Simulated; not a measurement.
# Br4S4Sb4, PBE: a self-consistent calculation at fixed positions

Program: an electronic-structure code (development build), plane waves with its own PAW datasets. The cell is a crystal's, with a point defect. It was generated, and needn't be a real material.

## Input

Lengths are in Å, energies in eV and positions fractional. Keys for the starting density, mixing and convergence are left out.

```yaml
crystal:
  lattice:
    - [8.284507, -0.018311, 0.333525]
    - [-0.021718, 9.234735, -0.114054]
    - [0.160441, -0.046257, 3.734982]
  atoms:
    - { symbol: Br, position: [0.499677, 0.825931, 0.238687] }
    - { symbol: Br, position: [0.482458, 0.187523, 0.724931] }
    - { symbol: Br, position: [0.01366, 0.66941, 0.305334] }
    - { symbol: Br, position: [0.968816, 0.312301, 0.793605] }
    - { symbol: S, position: [0.829242, 0.057811, 0.231844] }
    - { symbol: S, position: [0.150083, 0.963105, 0.674355] }
    - { symbol: Sb, position: [0.348509, 0.417334, 0.275978] }
    - { symbol: S, position: [0.654092, 0.512792, 0.746928] }
    - { symbol: Sb, position: [0.116417, 0.133788, 0.248453] }
    - { symbol: S, position: [0.878366, 0.880075, 0.811833] }
    - { symbol: Sb, position: [0.605693, 0.399027, 0.251046] }
    - { symbol: Sb, position: [0.389443, 0.642098, 0.735442] }
kpoints:
  mp_grid: { grid: [2, 2, 5], shift: [0.0, 0.0, 0.0] }
magnetization:
  spin_polarized: false
scf:
  occupations: { method: fermi_dirac }
  lower_state_search: "off"
hamiltonian:
  pseudopotentials: { kind: paw }
  xc: pbe
basis:
  ecutwfc: 420
```

## Result

- Free energy: -40670.6873 eV per cell, -3389.2239 eV per atom (its zero depends on the PAW datasets)
- Energy extrapolated to zero smearing: -40670.5874 eV per cell
- Valence electrons: 112
- k-points at the start of the run: 12
- Spin: not polarised

Electrons near each atom are the smooth valence density's integral over a sphere (radii in Å: Br 1.40, S 1.32, Sb 1.40). The spheres may overlap, only waves up to 11 Å⁻¹ are summed, and the values aren't ionic charges.

| Atom | Electrons |
|---|---|
| Br 1 | 6.11 |
| Br 2 | 6.12 |
| Br 3 | 5.97 |
| Br 4 | 6.10 |
| S 5 | 5.22 |
| S 6 | 5.38 |
| Sb 7 | 13.73 |
| S 8 | 5.85 |
| Sb 9 | 13.19 |
| S 10 | 5.04 |
| Sb 11 | 14.08 |
| Sb 12 | 13.14 |

Long-wave Fourier components of the smooth valence density, as its integral over the cell times exp(-iG·r), in electrons:

| h k l | d, Å | Re | Im |
|---|---|---|---|
| 0 1 0 | 9.233 | -14.1 | -11.8 |
| 1 0 0 | 8.262 | -12.6 | -12.2 |
| 1 -1 0 | 6.166 | 27.5 | 3.38 |
| 1 1 0 | 6.148 | 27.9 | -2.56 |
| 0 2 0 | 4.616 | 4.73 | 0.65 |
| 2 0 0 | 4.131 | 14.7 | 1.30 |
| 1 -2 0 | 4.035 | 8.95 | 14.5 |
| 1 2 0 | 4.025 | -15.6 | -9.24 |
| 2 -1 0 | 3.775 | 13.1 | -9.66 |
| 2 1 0 | 3.767 | -15.2 | -7.19 |
| 0 0 1 | 3.725 | -3.18 | -14.3 |
| 1 0 1 | 3.506 | -0.38 | 3.54 |
| 0 1 -1 | 3.484 | 19.0 | -3.37 |
| 0 1 1 | 3.425 | -14.9 | 1.62 |

This state isn't known to be the ground state.
